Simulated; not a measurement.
# F4H2Cr2, r2SCAN: a self-consistent calculation at fixed positions

Program: an electronic-structure code (development build), plane waves with its own PAW datasets. The cell is a known structure type with other elements put in, at an estimated volume. It was generated, and needn't be a real material.

## Input

Lengths are in Å, energies in eV and positions fractional. Keys for the starting density, mixing and convergence are left out.

```yaml
crystal:
  lattice:
    - [5.122961, 0.0, 0.0]
    - [0.0, 4.5542103, 0.0]
    - [0.0, 0.0, 3.11498727]
  atoms:
    - { symbol: F, position: [0.616, 0.991, 0.0] }
    - { symbol: F, position: [0.116, 0.009, 0.5] }
    - { symbol: H, position: [0.492, 0.178, 0.0] }
    - { symbol: H, position: [0.992, 0.822, 0.5] }
    - { symbol: Cr, position: [0.0, 0.25, 0.0] }
    - { symbol: Cr, position: [0.5, 0.75, 0.5] }
    - { symbol: F, position: [0.306, 0.486, 0.0] }
    - { symbol: F, position: [0.806, 0.514, 0.5] }
kpoints:
  mp_grid: { grid: [4, 4, 6], shift: [0.0, 0.5, 0.5] }
magnetization:
  spin_polarized: true
scf:
  occupations: { method: fermi_dirac }
hamiltonian:
  pseudopotentials: { kind: paw }
  xc: r2scan
basis:
  ecutwfc: 500
```

## Result

- Free energy: -10032.0615 eV per cell, -1254.0077 eV per atom (its zero depends on the PAW datasets)
- Energy extrapolated to zero smearing: -10032.0136 eV per cell
- Valence electrons: 58
- k-points at the start of the run: 18
- Spin: collinear
- Total spin moment of the cell: about 9.5 μB

Electrons near each atom are the smooth valence density's integral over a sphere (radii in Å: F 0.96, H 0.66, Cr 1.40). The spheres may overlap, only waves up to 11 Å⁻¹ are summed, and the values aren't ionic charges. The spin moments are the program's own, from other spheres that don't overlap.

| Atom | Electrons | Spin moment, μB |
|---|---|---|
| F 1 | 6.89 | 0.06 |
| F 2 | 6.89 | 0.06 |
| H 3 | 0.79 | 0.02 |
| H 4 | 0.79 | 0.02 |
| Cr 5 | 13.72 | 3.32 |
| Cr 6 | 13.72 | 3.32 |
| F 7 | 6.79 | 0.08 |
| F 8 | 6.79 | 0.08 |

Long-wave Fourier components of the smooth valence density, as its integral over the cell times exp(-iG·r), in electrons:

| h k l | d, Å | Re | Im |
|---|---|---|---|
| 0 1 0 | 4.554 | 0.44 | 0.00 |
| 1 1 0 | 3.404 | -1.43 | -19.6 |
| 1 -1 0 | 3.404 | 1.43 | 19.6 |
| 1 0 1 | 2.662 | 5.77 | -2.95 |
| 1 0 -1 | 2.662 | 5.77 | -2.95 |
| 0 1 1 | 2.571 | 0.00 | -18.3 |
| 0 1 -1 | 2.571 | 0.00 | -18.3 |
| 2 0 0 | 2.562 | 11.5 | -3.24 |
| 1 1 1 | 2.298 | -3.91 | 14.6 |
| 1 1 -1 | 2.298 | -3.91 | 14.6 |
| 1 -1 1 | 2.298 | -3.91 | 14.6 |
| 1 -1 -1 | 2.298 | -3.91 | 14.6 |
| 0 2 0 | 2.277 | 1.97 | 0.00 |
| 2 1 0 | 2.233 | 8.11 | -14.6 |

This state isn't known to be the ground state.
